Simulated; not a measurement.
# V2F4, PBE: a self-consistent calculation at fixed positions

Program: an electronic-structure code (development build), plane waves with its own PAW datasets. The cell is a known structure type with other elements put in, at an estimated volume. It was generated, and needn't be a real material.

## Input

Lengths are in Å, energies in eV and positions fractional. Keys for the starting density, mixing and convergence are left out.

```yaml
crystal:
  lattice:
    - [4.96965479, 0.0, 0.0]
    - [0.0, 4.96965479, 0.0]
    - [0.0, 0.0, 3.26681091]
  atoms:
    - { symbol: V, position: [0.0, 0.0, 0.0], spin: 3.0 }
    - { symbol: V, position: [0.5, 0.5, 0.5], spin: 3.0 }
    - { symbol: F, position: [0.304, 0.304, 0.0] }
    - { symbol: F, position: [0.696, 0.696, 0.0] }
    - { symbol: F, position: [0.804, 0.196, 0.5] }
    - { symbol: F, position: [0.196, 0.804, 0.5] }
kpoints:
  mp_grid: { grid: [4, 4, 6], shift: [0.5, 0.5, 0.0] }
magnetization:
  spin_polarized: true
scf:
  occupations: { method: fermi_dirac, width: 0.02 }
hamiltonian:
  pseudopotentials: { kind: paw }
  xc: pbe
basis:
  ecutwfc: 420
```

## Result

- Free energy: -9061.8056 eV per cell, -1510.3009 eV per atom (its zero depends on the PAW datasets)
- Energy extrapolated to zero smearing: -9061.8056 eV per cell
- Valence electrons: 54
- k-points at the start of the run: 12
- Spin: collinear
- Total spin moment of the cell: about 6.0 μB

Electrons near each atom are the smooth valence density's integral over a sphere (radii in Å: V 1.40, F 0.96). The spheres may overlap, only waves up to 11 Å⁻¹ are summed, and the values aren't ionic charges. The spin moments are the program's own, from other spheres that don't overlap.

| Atom | Electrons | Spin moment, μB |
|---|---|---|
| V 1 | 12.03 | 2.30 |
| V 2 | 12.03 | 2.30 |
| F 3 | 6.72 | 0.03 |
| F 4 | 6.72 | 0.03 |
| F 5 | 6.72 | 0.03 |
| F 6 | 6.72 | 0.03 |

Long-wave Fourier components of the smooth valence density, as its integral over the cell times exp(-iG·r), in electrons:

| h k l | d, Å | Re | Im |
|---|---|---|---|
| 1 1 0 | 3.514 | 20.9 | 0.00 |
| 1 -1 0 | 3.514 | 20.9 | 0.00 |
| 0 1 1 | 2.730 | 8.78 | 0.00 |
| 0 1 -1 | 2.730 | 8.78 | 0.00 |
| 1 0 1 | 2.730 | 8.78 | 0.00 |
| 1 0 -1 | 2.730 | 8.78 | 0.00 |
| 0 2 0 | 2.485 | -0.52 | 0.00 |
| 2 0 0 | 2.485 | -0.52 | 0.00 |
| 1 1 1 | 2.393 | -16.8 | 0.00 |
| 1 1 -1 | 2.393 | -16.8 | 0.00 |
| 1 -1 1 | 2.393 | 16.8 | 0.00 |
| 1 -1 -1 | 2.393 | 16.8 | 0.00 |
| 1 2 0 | 2.223 | 10.5 | 0.00 |
| 1 -2 0 | 2.223 | -10.5 | 0.00 |

This state isn't known to be the ground state.
